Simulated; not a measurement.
# BaF6Cr, r2SCAN: a self-consistent calculation at fixed positions

Program: an electronic-structure code (development build), plane waves with its own PAW datasets. The cell is strained, with displaced atoms. It was generated, and needn't be a real material.

## Input

Lengths are in Å, energies in eV and positions fractional. Keys for the starting density, mixing and convergence are left out.

```yaml
crystal:
  lattice:
    - [3.569706, 2.225278, 2.429699]
    - [-3.616662, 2.159489, 2.560518]
    - [-0.080453, -4.301433, 2.421009]
  atoms:
    - { symbol: Ba, position: [0.496437, 0.498626, 0.494463] }
    - { symbol: F, position: [0.248526, 0.902027, 0.259573] }
    - { symbol: F, position: [0.273035, 0.2534, 0.905993] }
    - { symbol: F, position: [0.909135, 0.262012, 0.264524] }
    - { symbol: F, position: [0.731913, 0.102478, 0.731774] }
    - { symbol: F, position: [0.093423, 0.738505, 0.739057] }
    - { symbol: F, position: [0.753375, 0.743188, 0.102787] }
    - { symbol: Cr, position: [0.00941, 0.996458, 0.999585] }
kpoints:
  mp_grid: { grid: [4, 4, 4], shift: [0.5, 0.5, 0.0] }
magnetization:
  spin_polarized: false
scf:
  occupations: { method: fermi_dirac, width: 0.0841 }
  lower_state_search: "off"
hamiltonian:
  pseudopotentials: { kind: paw }
  xc: r2scan
basis:
  ecutwfc: 500
```

## Result

- Free energy: -14213.6199 eV per cell, -1776.7025 eV per atom (its zero depends on the PAW datasets)
- Energy extrapolated to zero smearing: -14213.4735 eV per cell
- Valence electrons: 66
- k-points at the start of the run: 32
- Spin: not polarised

Electrons near each atom are the smooth valence density's integral over a sphere (radii in Å: Ba 1.40, F 0.96, Cr 1.40). The spheres may overlap, only waves up to 11 Å⁻¹ are summed, and the values aren't ionic charges.

| Atom | Electrons |
|---|---|
| Ba 1 | 7.28 |
| F 2 | 6.79 |
| F 3 | 6.72 |
| F 4 | 6.73 |
| F 5 | 6.73 |
| F 6 | 6.74 |
| F 7 | 6.72 |
| Cr 8 | 15.14 |

Long-wave Fourier components of the smooth valence density, as its integral over the cell times exp(-iG·r), in electrons:

| h k l | d, Å | Re | Im |
|---|---|---|---|
| 0 1 0 | 4.872 | 14.2 | 0.00 |
| 0 0 1 | 4.827 | 13.6 | -0.47 |
| 1 0 0 | 4.767 | 14.5 | -0.80 |
| 1 0 -1 | 3.738 | 12.0 | 0.13 |
| 0 1 -1 | 3.677 | 11.6 | 0.21 |
| 1 -1 0 | 3.591 | 11.6 | -2.34 |
| 1 1 0 | 3.249 | 13.8 | 0.85 |
| 0 1 1 | 3.225 | 14.3 | 0.55 |
| 1 0 1 | 3.127 | 13.2 | -2.08 |
| 1 1 -1 | 2.998 | 15.1 | 0.20 |
| 1 -1 -1 | 2.934 | 15.1 | -0.86 |
| 1 -1 1 | 2.831 | 15.8 | -2.90 |
| 1 1 1 | 2.469 | -20.1 | -0.04 |
| 0 2 0 | 2.436 | -6.16 | 0.14 |

This state isn't known to be the ground state.
